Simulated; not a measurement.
# Rh2BaB2, BLYP: a self-consistent calculation at fixed positions

Program: an electronic-structure code (development build), plane waves with its own PAW datasets. The cell matches entry 7209430 of the Crystallography Open Database, at 1.018 times its volume per atom.

## Input

Lengths are in Å, energies in eV and positions fractional. Keys for the starting density, mixing and convergence are left out.

```yaml
crystal:
  lattice:
    - [0.0, 3.938111, 0.0]
    - [3.938111, 0.0, 0.0]
    - [1.969056, 1.969056, -5.658206]
  atoms:
    - { symbol: Rh, position: [0.75, 0.25, 0.5] }
    - { symbol: Rh, position: [0.25, 0.75, 0.5] }
    - { symbol: Ba, position: [0.0, 0.0, 0.0] }
    - { symbol: B, position: [0.319, 0.319, 0.362] }
    - { symbol: B, position: [0.681, 0.681, 0.638] }
kpoints:
  mp_grid: { grid: [5, 5, 3], shift: [0.5, 0.5, 0.5] }
magnetization:
  spin_polarized: false
scf:
  occupations: { method: fermi_dirac }
  lower_state_search: "off"
hamiltonian:
  pseudopotentials: { kind: paw }
  xc: blyp
basis:
  ecutwfc: 420
```

## Result

- Free energy: -19117.7011 eV per cell, -3823.5402 eV per atom (its zero depends on the PAW datasets)
- Energy extrapolated to zero smearing: -19117.6689 eV per cell
- Valence electrons: 50
- k-points at the start of the run: 24
- Spin: not polarised

Electrons near each atom are the smooth valence density's integral over a sphere (radii in Å: Rh 1.40, Ba 1.40, B 1.15). The spheres may overlap, only waves up to 11 Å⁻¹ are summed, and the values aren't ionic charges.

| Atom | Electrons |
|---|---|
| Rh 1 | 16.68 |
| Rh 2 | 16.68 |
| Ba 3 | 7.40 |
| B 4 | 2.98 |
| B 5 | 2.98 |

Long-wave Fourier components of the smooth valence density, as its integral over the cell times exp(-iG·r), in electrons:

| h k l | d, Å | Re | Im |
|---|---|---|---|
| 0 0 1 | 5.658 | -25.7 | 0.00 |
| 0 1 0 | 3.719 | 3.23 | 0.00 |
| 1 0 0 | 3.719 | 3.23 | 0.00 |
| 0 1 1 | 3.719 | 3.23 | 0.00 |
| 1 0 1 | 3.719 | 3.23 | 0.00 |
| 0 0 2 | 2.829 | 22.7 | 0.00 |
| 1 1 1 | 2.785 | -14.7 | 0.00 |
| 1 -1 0 | 2.785 | -14.6 | 0.00 |
| 0 1 2 | 2.724 | 5.04 | 0.00 |
| 0 1 -1 | 2.724 | 5.04 | 0.00 |
| 1 0 2 | 2.724 | 5.04 | 0.00 |
| 1 0 -1 | 2.724 | 5.04 | 0.00 |
| 1 -1 1 | 2.498 | 19.0 | 0.00 |
| 1 -1 -1 | 2.498 | 19.0 | 0.00 |

This state isn't known to be the ground state.
